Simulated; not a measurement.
# Pt6Zn2, r2SCAN with spin-orbit coupling: a self-consistent calculation at fixed positions

Program: an electronic-structure code (development build), plane waves with its own PAW datasets. The cell is strained, with displaced atoms. It was generated, and needn't be a real material.

## Input

Lengths are in Å, energies in eV and positions fractional. Keys for the starting density, mixing and convergence are left out.

```yaml
crystal:
  lattice:
    - [3.928075, -0.01716, -3.936437]
    - [-0.022769, 3.890727, -0.005609]
    - [3.940846, -0.028378, 3.949208]
  atoms:
    - { symbol: Pt, position: [0.319642, 0.566413, 0.737917] }
    - { symbol: Pt, position: [0.739315, 0.481109, 0.25125] }
    - { symbol: Pt, position: [0.983044, 0.015394, 0.45328] }
    - { symbol: Pt, position: [0.524034, 0.022624, 0.023582] }
    - { symbol: Pt, position: [0.254541, 0.493647, 0.260193] }
    - { symbol: Pt, position: [0.720329, 0.509235, 0.760494] }
    - { symbol: Zn, position: [0.989193, 0.067358, 0.995829] }
    - { symbol: Zn, position: [0.558699, 0.083887, 0.509951] }
kpoints:
  mp_grid: { grid: [3, 5, 3], shift: [0.0, 0.5, 0.0] }
magnetization:
  noncollinear: true
  spin_orbit: true
scf:
  occupations: { method: fermi_dirac }
hamiltonian:
  pseudopotentials: { kind: paw_fr }
  xc: r2scan
basis:
  ecutwfc: 500
```

## Result

- Free energy: -81717.6102 eV per cell, -10214.7013 eV per atom (its zero depends on the PAW datasets)
- Energy extrapolated to zero smearing: -81717.5185 eV per cell
- Valence electrons: 132
- k-points at the start of the run: 23
- Spin: spinor wavefunctions, with every site's spin moment under 0.01 μB

Electrons near each atom are the smooth valence density's integral over a sphere (radii in Å: Pt 1.40, Zn 1.40). The spheres may overlap, only waves up to 11 Å⁻¹ are summed, and the values aren't ionic charges.

| Atom | Electrons |
|---|---|
| Pt 1 | 17.28 |
| Pt 2 | 17.38 |
| Pt 3 | 17.15 |
| Pt 4 | 17.27 |
| Pt 5 | 17.10 |
| Pt 6 | 17.44 |
| Zn 7 | 11.42 |
| Zn 8 | 11.99 |

Long-wave Fourier components of the smooth valence density, as its integral over the cell times exp(-iG·r), in electrons:

| h k l | d, Å | Re | Im |
|---|---|---|---|
| 0 0 1 | 5.579 | -0.78 | -5.84 |
| 1 0 0 | 5.561 | -10.1 | 9.63 |
| 1 0 -1 | 3.943 | -6.34 | 9.35 |
| 1 0 1 | 3.934 | -7.41 | -8.67 |
| 0 1 0 | 3.890 | -8.34 | -7.88 |
| 0 1 -1 | 3.207 | 8.94 | 3.37 |
| 1 -1 0 | 3.197 | 2.01 | 5.53 |
| 1 1 0 | 3.179 | 15.3 | 3.59 |
| 0 1 1 | 3.176 | -5.71 | -3.37 |
| 0 0 2 | 2.789 | -5.98 | 3.30 |
| 1 -1 1 | 2.783 | -3.99 | 2.05 |
| 2 0 0 | 2.780 | -2.50 | -1.90 |
| 1 1 -1 | 2.773 | -10.8 | -13.5 |
| 1 -1 -1 | 2.765 | -4.46 | 0.49 |

This state isn't known to be the ground state.
